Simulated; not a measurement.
# Si2HoCrCe, PBE: a self-consistent calculation at fixed positions

Program: an electronic-structure code (development build), plane waves with its own PAW datasets. The cell is a crystal's, with a point defect. It was generated, and needn't be a real material.

## Input

Lengths are in Å, energies in eV and positions fractional. Keys for the starting density, mixing and convergence are left out.

```yaml
crystal:
  lattice:
    - [-0.033094, 4.115642, -0.036552]
    - [4.061473, -0.033094, 0.060022]
    - [1.932434, 2.091062, -5.731602]
  atoms:
    - { symbol: Si, position: [0.384326, 0.419335, 0.21795] }
    - { symbol: Si, position: [0.625083, 0.576347, 0.768796] }
    - { symbol: Ho, position: [0.008148, 0.991166, 0.006274] }
    - { symbol: Cr, position: [0.762208, 0.273581, 0.485889] }
    - { symbol: Ce, position: [0.229794, 0.753046, 0.497228] }
kpoints:
  mp_grid: { grid: [5, 5, 3], shift: [0.0, 0.0, 0.5] }
magnetization:
  spin_polarized: false
scf:
  occupations: { method: fermi_dirac }
  lower_state_search: "off"
hamiltonian:
  pseudopotentials: { kind: paw }
  xc: pbe
basis:
  ecutwfc: 420
```

## Result

- Free energy: -22541.8098 eV per cell, -4508.3620 eV per atom (its zero depends on the PAW datasets)
- Energy extrapolated to zero smearing: -22541.3944 eV per cell
- Valence electrons: 55
- k-points at the start of the run: 38
- Spin: not polarised

Electrons near each atom are the smooth valence density's integral over a sphere (radii in Å: Si 1.40, Ho 1.40, Cr 1.40, Ce 1.40). The spheres may overlap, only waves up to 11 Å⁻¹ are summed, and the values aren't ionic charges.

| Atom | Electrons |
|---|---|
| Si 1 | 3.67 |
| Si 2 | 3.66 |
| Ho 3 | 18.93 |
| Cr 4 | 13.50 |
| Ce 5 | 9.90 |

Long-wave Fourier components of the smooth valence density, as its integral over the cell times exp(-iG·r), in electrons:

| h k l | d, Å | Re | Im |
|---|---|---|---|
| 0 0 1 | 5.741 | -2.37 | -1.95 |
| 1 0 1 | 3.895 | 11.8 | -5.75 |
| 0 1 0 | 3.863 | 10.8 | -3.29 |
| 1 0 0 | 3.853 | 14.6 | 3.54 |
| 0 1 1 | 3.793 | 14.1 | 4.38 |
| 1 -1 0 | 2.913 | 1.68 | -2.79 |
| 0 0 2 | 2.870 | 24.5 | 0.56 |
| 1 1 1 | 2.867 | 1.82 | 0.29 |
| 1 0 2 | 2.827 | 13.6 | 3.31 |
| 0 1 -1 | 2.826 | 15.6 | 5.93 |
| 1 0 -1 | 2.779 | 12.0 | -5.12 |
| 0 1 2 | 2.746 | 14.1 | -5.17 |
| 1 -1 1 | 2.633 | 24.6 | 0.16 |
| 1 1 0 | 2.574 | 23.8 | -1.50 |

This state isn't known to be the ground state.
